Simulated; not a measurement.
# Ga14Rb2Si, PBE: a self-consistent calculation at fixed positions

Program: an electronic-structure code (development build), plane waves with its own PAW datasets. The cell is a crystal's, with a point defect. It was generated, and needn't be a real material.

## Input

Lengths are in Å, energies in eV and positions fractional. Keys for the starting density, mixing and convergence are left out.

```yaml
crystal:
  lattice:
    - [5.756875, 3.438128, 0.14847]
    - [5.788829, -3.493449, 0.185165]
    - [-2.178622, -3.403688, -9.562958]
  atoms:
    - { symbol: Ga, position: [0.723721, 0.236294, 0.573237] }
    - { symbol: Ga, position: [0.254491, 0.841793, 0.447394] }
    - { symbol: Ga, position: [0.541434, 0.489306, 0.127] }
    - { symbol: Ga, position: [0.413987, 0.561042, 0.884874] }
    - { symbol: Ga, position: [0.480578, 0.170432, 0.243997] }
    - { symbol: Ga, position: [0.561805, 0.76105, 0.738057] }
    - { symbol: Ga, position: [0.55986, 0.224622, 0.730494] }
    - { symbol: Ga, position: [0.021697, 0.266465, 0.262596] }
    - { symbol: Ga, position: [0.506624, 0.780244, 0.279465] }
    - { symbol: Ga, position: [0.961519, 0.778915, 0.749026] }
    - { symbol: Rb, position: [0.147926, 0.177869, 0.927347] }
    - { symbol: Rb, position: [0.898496, 0.827187, 0.098115] }
    - { symbol: Ga, position: [0.901452, 0.821914, 0.434597] }
    - { symbol: Ga, position: [0.7495, 0.567829, 0.565216] }
    - { symbol: Ga, position: [0.143386, 0.205689, 0.561745] }
    - { symbol: Ga, position: [0.290292, 0.408453, 0.454654] }
    - { symbol: Si, position: [0.182619, 0.772078, 0.643422] }
kpoints:
  mp_grid: { grid: [4, 3, 2], shift: [0.5, 0.5, 0.0] }
magnetization:
  spin_polarized: false
scf:
  occupations: { method: fermi_dirac }
  lower_state_search: "off"
hamiltonian:
  pseudopotentials: { kind: paw }
  xc: pbe
basis:
  ecutwfc: 420
```

## Result

- Free energy: -60129.3753 eV per cell, -3537.0221 eV per atom (its zero depends on the PAW datasets)
- Energy extrapolated to zero smearing: -60129.2645 eV per cell
- Valence electrons: 204
- k-points at the start of the run: 12
- Spin: not polarised

Electrons near each atom are the smooth valence density's integral over a sphere (radii in Å: Ga 1.40, Rb 1.40, Si 1.40). The spheres may overlap, only waves up to 11 Å⁻¹ are summed, and the values aren't ionic charges.

| Atom | Electrons |
|---|---|
| Ga 1 | 12.27 |
| Ga 2 | 12.26 |
| Ga 3 | 12.07 |
| Ga 4 | 12.16 |
| Ga 5 | 11.88 |
| Ga 6 | 12.11 |
| Ga 7 | 12.04 |
| Ga 8 | 11.84 |
| Ga 9 | 12.01 |
| Ga 10 | 12.27 |
| Rb 11 | 7.49 |
| Rb 12 | 7.47 |
| Ga 13 | 12.31 |
| Ga 14 | 12.17 |
| Ga 15 | 12.07 |
| Ga 16 | 12.15 |
| Si 17 | 3.96 |

Long-wave Fourier components of the smooth valence density, as its integral over the cell times exp(-iG·r), in electrons:

| h k l | d, Å | Re | Im |
|---|---|---|---|
| 0 0 1 | 9.514 | -44.7 | 3.79 |
| 0 1 0 | 5.884 | -9.07 | 3.43 |
| 1 0 -1 | 5.818 | -3.97 | -1.46 |
| 1 1 0 | 5.590 | 9.44 | -0.78 |
| 1 1 -1 | 5.455 | 18.4 | -5.62 |
| 0 1 1 | 5.429 | -15.1 | -1.82 |
| 1 0 0 | 5.427 | -20.5 | -0.14 |
| 0 0 2 | 4.757 | -10.9 | -6.69 |
| 0 1 -1 | 4.665 | 1.26 | 7.37 |
| 1 0 -2 | 4.601 | -4.01 | -18.1 |
| 1 1 1 | 4.364 | -1.33 | 10.8 |
| 1 1 -2 | 4.178 | 21.1 | 0.83 |
| 1 0 1 | 4.067 | -25.7 | 0.80 |
| 0 1 2 | 4.047 | -31.2 | 1.90 |

This state isn't known to be the ground state.
